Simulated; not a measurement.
# GdBiO4I, r2SCAN: a self-consistent calculation at fixed positions

Program: an electronic-structure code (development build), plane waves with its own PAW datasets. The cell is a crystal's, with a point defect. It was generated, and needn't be a real material.

## Input

Lengths are in Å, energies in eV and positions fractional. Keys for the starting density, mixing and convergence are left out.

```yaml
crystal:
  lattice:
    - [4.025803, -0.034563, -0.021771]
    - [-0.034563, 3.993342, 0.017157]
    - [-0.053117, 0.04186, 9.354964]
  atoms:
    - { symbol: Gd, position: [0.989243, 0.989916, 0.009477] }
    - { symbol: Bi, position: [0.42428, 0.555975, 0.238914] }
    - { symbol: O, position: [0.535051, 0.07634, 0.862289] }
    - { symbol: O, position: [0.917382, 0.559916, 0.878412] }
    - { symbol: O, position: [0.509444, 0.009868, 0.182279] }
    - { symbol: O, position: [0.022431, 0.471466, 0.141648] }
    - { symbol: I, position: [0.942579, 0.051618, 0.496829] }
kpoints:
  mp_grid: { grid: [5, 5, 2], shift: [0.5, 0.5, 0.0] }
magnetization:
  spin_polarized: false
scf:
  occupations: { method: fermi_dirac }
  lower_state_search: standard
hamiltonian:
  pseudopotentials: { kind: paw }
  xc: r2scan
basis:
  ecutwfc: 500
```

## Result

- Free energy: -31546.8216 eV per cell, -4506.6888 eV per atom (its zero depends on the PAW datasets)
- Energy extrapolated to zero smearing: -31546.6772 eV per cell
- Valence electrons: 74
- k-points at the start of the run: 26
- Spin: not polarised

Electrons near each atom are the smooth valence density's integral over a sphere (radii in Å: Gd 1.40, Bi 1.40, O 0.95, I 1.40). The spheres may overlap, only waves up to 11 Å⁻¹ are summed, and the values aren't ionic charges.

| Atom | Electrons |
|---|---|
| Gd 1 | 15.81 |
| Bi 2 | 13.29 |
| O 3 | 5.33 |
| O 4 | 5.40 |
| O 5 | 5.80 |
| O 6 | 5.84 |
| I 7 | 14.94 |

Long-wave Fourier components of the smooth valence density, as its integral over the cell times exp(-iG·r), in electrons:

| h k l | d, Å | Re | Im |
|---|---|---|---|
| 0 0 1 | 9.354 | 15.7 | -16.3 |
| 0 0 2 | 4.677 | 10.7 | -1.24 |
| 1 0 0 | 4.025 | 14.8 | 3.96 |
| 0 1 0 | 3.993 | 14.9 | -1.48 |
| 1 0 -1 | 3.712 | 8.53 | -8.88 |
| 0 1 1 | 3.684 | 1.48 | 11.1 |
| 1 0 1 | 3.683 | -5.29 | 5.89 |
| 0 1 -1 | 3.661 | -3.75 | -3.30 |
| 0 0 3 | 3.118 | -16.6 | 10.3 |
| 1 0 -2 | 3.068 | 34.4 | 9.20 |
| 0 1 2 | 3.050 | 24.7 | -3.67 |
| 1 0 2 | 3.034 | 25.7 | 6.40 |
| 0 1 -2 | 3.024 | 24.6 | -5.27 |
| 1 -1 0 | 2.859 | 7.22 | 8.56 |

This state isn't known to be the ground state.
